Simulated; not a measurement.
# TmPb3, PBE: a self-consistent calculation at fixed positions

Program: an electronic-structure code (development build), plane waves with its own PAW datasets. The cell is strained, with displaced atoms. It was generated, and needn't be a real material.

## Input

Lengths are in Å, energies in eV and positions fractional. Keys for the starting density, mixing and convergence are left out.

```yaml
crystal:
  lattice:
    - [4.792404, -0.011156, -0.00431]
    - [-0.011156, 4.793999, -0.005016]
    - [-0.00431, -0.005016, 4.803178]
  atoms:
    - { symbol: Tm, position: [0.994695, 0.012136, 0.984128], spin: 2.0 }
    - { symbol: Pb, position: [0.983217, 0.536111, 0.50603] }
    - { symbol: Pb, position: [0.48997, 0.017979, 0.481069] }
    - { symbol: Pb, position: [0.514248, 0.485225, 0.015809] }
kpoints:
  mp_grid: { grid: [4, 4, 4], shift: [0.0, 0.0, 0.5] }
magnetization:
  spin_polarized: true
scf:
  occupations: { method: gaussian, width: 0.0397 }
hamiltonian:
  pseudopotentials: { kind: paw }
  xc: pbe
basis:
  ecutwfc: 420
```

## Result

- Free energy: -48631.8822 eV per cell, -12157.9705 eV per atom (its zero depends on the PAW datasets)
- Energy extrapolated to zero smearing: -48631.8796 eV per cell
- Valence electrons: 65
- k-points at the start of the run: 32
- Spin: collinear
- Total spin moment of the cell: about 1.1 μB

Electrons near each atom are the smooth valence density's integral over a sphere (radii in Å: Tm 1.40, Pb 1.40). The spheres may overlap, only waves up to 11 Å⁻¹ are summed, and the values aren't ionic charges. The spin moments are the program's own, from other spheres that don't overlap.

| Atom | Electrons | Spin moment, μB |
|---|---|---|
| Tm 1 | 20.87 | 1.20 |
| Pb 2 | 12.06 | -0.03 |
| Pb 3 | 12.06 | -0.01 |
| Pb 4 | 12.08 | -0.01 |

Long-wave Fourier components of the smooth valence density, as its integral over the cell times exp(-iG·r), in electrons:

| h k l | d, Å | Re | Im |
|---|---|---|---|
| 0 0 1 | 4.803 | 8.56 | 0.01 |
| 0 1 0 | 4.794 | 8.83 | -1.26 |
| 1 0 0 | 4.792 | 8.61 | 2.05 |
| 1 -1 0 | 3.397 | 8.69 | -3.91 |
| 0 1 -1 | 3.397 | 8.31 | -4.20 |
| 1 0 -1 | 3.396 | 8.38 | -2.87 |
| 0 1 1 | 3.389 | 8.03 | -1.80 |
| 1 0 1 | 3.389 | 8.21 | 4.77 |
| 1 1 0 | 3.381 | 8.39 | 0.75 |
| 1 -1 1 | 2.774 | 34.4 | 5.20 |
| 1 -1 -1 | 2.773 | 35.0 | 2.45 |
| 1 1 -1 | 2.768 | 35.2 | -3.15 |
| 1 1 1 | 2.761 | 35.2 | -0.41 |
| 0 0 2 | 2.402 | 30.1 | 2.47 |

This state isn't known to be the ground state. An open f shell has many self-consistent states, and a run often ends in a higher one.
